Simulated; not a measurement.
# Ge2Fe6, r2SCAN with spin-orbit coupling: a self-consistent calculation at fixed positions

Program: an electronic-structure code (development build), plane waves with its own PAW datasets. The cell is a known structure type with other elements put in, at an estimated volume. It was generated, and needn't be a real material.

## Input

Lengths are in Å, energies in eV and positions fractional. Keys for the starting density, mixing and convergence are left out.

```yaml
crystal:
  lattice:
    - [4.611927, 0.0, 0.0]
    - [0.0, 4.611927, 0.0]
    - [0.0, 0.0, 4.611927]
  atoms:
    - { symbol: Ge, position: [0.0, 0.0, 0.0] }
    - { symbol: Ge, position: [0.5, 0.5, 0.5] }
    - { symbol: Fe, position: [0.0, 0.5, 0.25], spin: 4, spin_axis: [0.0, 0.0, 1.0] }
    - { symbol: Fe, position: [0.0, 0.5, 0.75], spin: 4, spin_axis: [0.0, 0.0, 1.0] }
    - { symbol: Fe, position: [0.25, 0.0, 0.5], spin: 4, spin_axis: [0.0, 0.0, 1.0] }
    - { symbol: Fe, position: [0.75, 0.0, 0.5], spin: 4, spin_axis: [0.0, 0.0, 1.0] }
    - { symbol: Fe, position: [0.5, 0.75, 0.0], spin: 4, spin_axis: [0.0, 0.0, 1.0] }
    - { symbol: Fe, position: [0.5, 0.25, 0.0], spin: 4, spin_axis: [0.0, 0.0, 1.0] }
kpoints:
  mp_grid: { grid: [4, 4, 4], shift: [0.5, 0.5, 0.5] }
magnetization:
  noncollinear: true
  spin_orbit: true
scf:
  occupations: { method: fermi_dirac, width: 0.013 }
hamiltonian:
  pseudopotentials: { kind: paw_fr }
  xc: r2scan
basis:
  ecutwfc: 500
```

## Result

- Free energy: -35508.7777 eV per cell, -4438.5972 eV per atom (its zero depends on the PAW datasets)
- Energy extrapolated to zero smearing: -35508.7769 eV per cell
- Valence electrons: 124
- k-points at the start of the run: 64 (the crystal's symmetry wasn't imposed)
- Spin: spinor wavefunctions
- Total spin moment of the cell: about (0.0, 0.0, 16.0) μB

Electrons near each atom are the smooth valence density's integral over a sphere (radii in Å: Ge 1.40, Fe 1.40). The spheres may overlap, only waves up to 11 Å⁻¹ are summed, and the values aren't ionic charges. The spin moments are the program's own, under a smooth weight round each atom that overlaps its neighbours', so an atom can show some of a neighbour's spin and they needn't add up to the total.

| Atom | Electrons | Spin moment (x, y, z), μB |
|---|---|---|
| Ge 1 | 13.39 | 0.00, 0.00, -0.03 |
| Ge 2 | 13.39 | 0.00, 0.00, -0.03 |
| Fe 3 | 15.96 | 0.00, 0.00, 2.66 |
| Fe 4 | 15.96 | 0.00, 0.00, 2.66 |
| Fe 5 | 15.96 | 0.00, 0.00, 2.66 |
| Fe 6 | 15.96 | 0.00, 0.00, 2.66 |
| Fe 7 | 15.96 | 0.00, 0.00, 2.66 |
| Fe 8 | 15.96 | 0.00, 0.00, 2.66 |

Long-wave Fourier components of the smooth valence density, as the integral over the cell of the density times exp(-iG·r), in electrons:

| h k l | d, Å | Re | Im |
|---|---|---|---|
| 0 1 1 | 3.261 | -3.70 | 0.00 |
| 0 1 -1 | 3.261 | -3.70 | 0.00 |
| 1 0 1 | 3.261 | -3.70 | 0.00 |
| 1 0 -1 | 3.261 | -3.70 | 0.00 |
| 1 1 0 | 3.261 | -3.70 | 0.00 |
| 1 -1 0 | 3.261 | -3.70 | 0.00 |
| 0 0 2 | 2.306 | 35.4 | 0.00 |
| 0 2 0 | 2.306 | 35.4 | 0.00 |
| 2 0 0 | 2.306 | 35.4 | 0.00 |
| 0 1 2 | 2.062 | 34.4 | 0.00 |
| 0 1 -2 | 2.062 | 34.4 | 0.00 |
| 0 2 1 | 2.062 | -34.4 | 0.00 |
| 0 2 -1 | 2.062 | -34.4 | 0.00 |
| 1 0 2 | 2.062 | -34.4 | 0.00 |

This state isn't known to be the ground state.
